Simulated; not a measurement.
# ScS, HSE06: a self-consistent calculation at fixed positions

Program: an electronic-structure code (development build), plane waves with its own PAW datasets. The cell matches entry 1539525 of the Crystallography Open Database, at 0.988 times its volume per atom.

## Input

Lengths are in Å, energies in eV and positions fractional. Keys for the starting density, mixing and convergence are left out.

```yaml
crystal:
  lattice:
    - [0.0, 2.572531, 2.572531]
    - [2.572531, 0.0, 2.572531]
    - [2.572531, 2.572531, 0.0]
  atoms:
    - { symbol: Sc, position: [0.5, 0.5, 0.5] }
    - { symbol: S, position: [0.0, 0.0, 0.0] }
kpoints:
  mp_grid: { grid: [4, 4, 4], shift: [0, 0, 0] }
magnetization:
  spin_polarized: false
scf:
  occupations: { method: cold, width: 0.0417 }
hamiltonian:
  pseudopotentials: { kind: paw }
  xc: hse06
basis:
  ecutwfc: 420
```

## Result

The hybrid ran on the mesh above. Its free energy and density were then corrected to a 6×6×6 mesh, by adding the change that a PBE run showed between the two meshes.

- Free energy: -3042.4996 eV per cell, -1521.2498 eV per atom (its zero depends on the PAW datasets)
- Valence electrons: 17
- k-points at the start of the run: 8
- Spin: not polarised

Electrons near each atom are the smooth valence density's integral over a sphere (radii in Å: Sc 1.40, S 1.32). The spheres may overlap, only waves up to 11 Å⁻¹ are summed, and the values aren't ionic charges.

| Atom | Electrons |
|---|---|
| Sc 1 | 9.68 |
| S 2 | 5.63 |

Long-wave Fourier components of the smooth valence density, as its integral over the cell times exp(-iG·r), in electrons:

| h k l | d, Å | Re | Im |
|---|---|---|---|
| 0 0 1 | 2.970 | -3.62 | 0.00 |
| 0 1 0 | 2.970 | -3.62 | 0.00 |
| 1 0 0 | 2.970 | -3.62 | 0.00 |
| 1 1 1 | 2.970 | -3.62 | 0.00 |
| 0 1 1 | 2.572 | 7.37 | 0.00 |
| 1 0 1 | 2.572 | 7.37 | 0.00 |
| 1 1 0 | 2.572 | 7.37 | 0.00 |
| 0 1 -1 | 1.819 | 3.97 | 0.00 |
| 1 0 -1 | 1.819 | 3.97 | 0.00 |
| 1 1 2 | 1.819 | 3.97 | 0.00 |
| 1 2 1 | 1.819 | 3.97 | 0.00 |
| 1 -1 0 | 1.819 | 3.97 | 0.00 |
| 2 1 1 | 1.819 | 3.97 | 0.00 |
| 0 1 2 | 1.551 | -2.60 | 0.00 |

This state isn't known to be the ground state.
